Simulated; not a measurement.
# S2KCr, a composed functional: a self-consistent calculation at fixed positions

Program: an electronic-structure code (development build), plane waves with its own PAW datasets. The cell matches entry 1538538 of the Crystallography Open Database, at 1.006 times its volume per atom.

## Input

Lengths are in Å, energies in eV and positions fractional. Keys for the starting density, mixing and convergence are left out.

```yaml
crystal:
  lattice:
    - [1.81286709, 1.04666267, 7.06840787]
    - [-1.81286709, 1.04666267, 7.06840787]
    - [0.0, -2.09331532, 7.06840787]
  atoms:
    - { symbol: S, position: [0.276, 0.276, 0.276] }
    - { symbol: S, position: [0.724, 0.724, 0.724] }
    - { symbol: K, position: [0.5, 0.5, 0.5] }
    - { symbol: Cr, position: [0.0, 0.0, 0.0], spin: 3.0 }
kpoints:
  mp_grid: { grid: [4, 4, 4], shift: [0, 0, 0] }
magnetization:
  spin_polarized: true
scf:
  occupations: { method: gaussian, width: 0.1363 }
hamiltonian:
  pseudopotentials: { kind: paw }
  xc: { exchange: pbe, correlation: pbe, exx: { coeff: 0.402 } }
basis:
  ecutwfc: 420
```

## Result

The hybrid ran on the mesh above. Its free energy and density were then corrected to a 6×6×6 mesh, by adding the change that a PBE run showed between the two meshes.

- Free energy: -6727.8701 eV per cell, -1681.9675 eV per atom (its zero depends on the PAW datasets)
- Valence electrons: 35
- k-points at the start of the run: 13
- Spin: collinear
- Total spin moment of the cell: about 3.0 μB

Electrons near each atom are the smooth valence density's integral over a sphere (radii in Å: S 1.32, K 1.40, Cr 1.40). The spheres may overlap, only waves up to 11 Å⁻¹ are summed, and the values aren't ionic charges. The spin moments are the program's own, from other spheres that don't overlap.

| Atom | Electrons | Spin moment, μB |
|---|---|---|
| S 1 | 5.50 | -0.10 |
| S 2 | 5.50 | -0.10 |
| K 3 | 7.88 | 0.00 |
| Cr 4 | 13.28 | 2.91 |

Long-wave Fourier components of the smooth valence density, as its integral over the cell times exp(-iG·r), in electrons:

| h k l | d, Å | Re | Im |
|---|---|---|---|
| 1 1 1 | 7.068 | 9.93 | 0.00 |
| 2 2 2 | 3.534 | 12.0 | 0.00 |
| 0 1 0 | 3.106 | 3.35 | 0.00 |
| 1 0 0 | 3.106 | 3.35 | 0.00 |
| 0 0 1 | 3.106 | 3.35 | 0.00 |
| 0 1 1 | 3.011 | 9.23 | 0.00 |
| 1 0 1 | 3.011 | 9.23 | 0.00 |
| 1 1 0 | 3.011 | 9.23 | 0.00 |
| 1 1 2 | 2.702 | 16.7 | 0.00 |
| 1 2 1 | 2.702 | 16.7 | 0.00 |
| 2 1 1 | 2.702 | 16.7 | 0.00 |
| 1 2 2 | 2.524 | 1.31 | 0.00 |
| 2 1 2 | 2.524 | 1.31 | 0.00 |
| 2 2 1 | 2.524 | 1.31 | 0.00 |

This state isn't known to be the ground state.
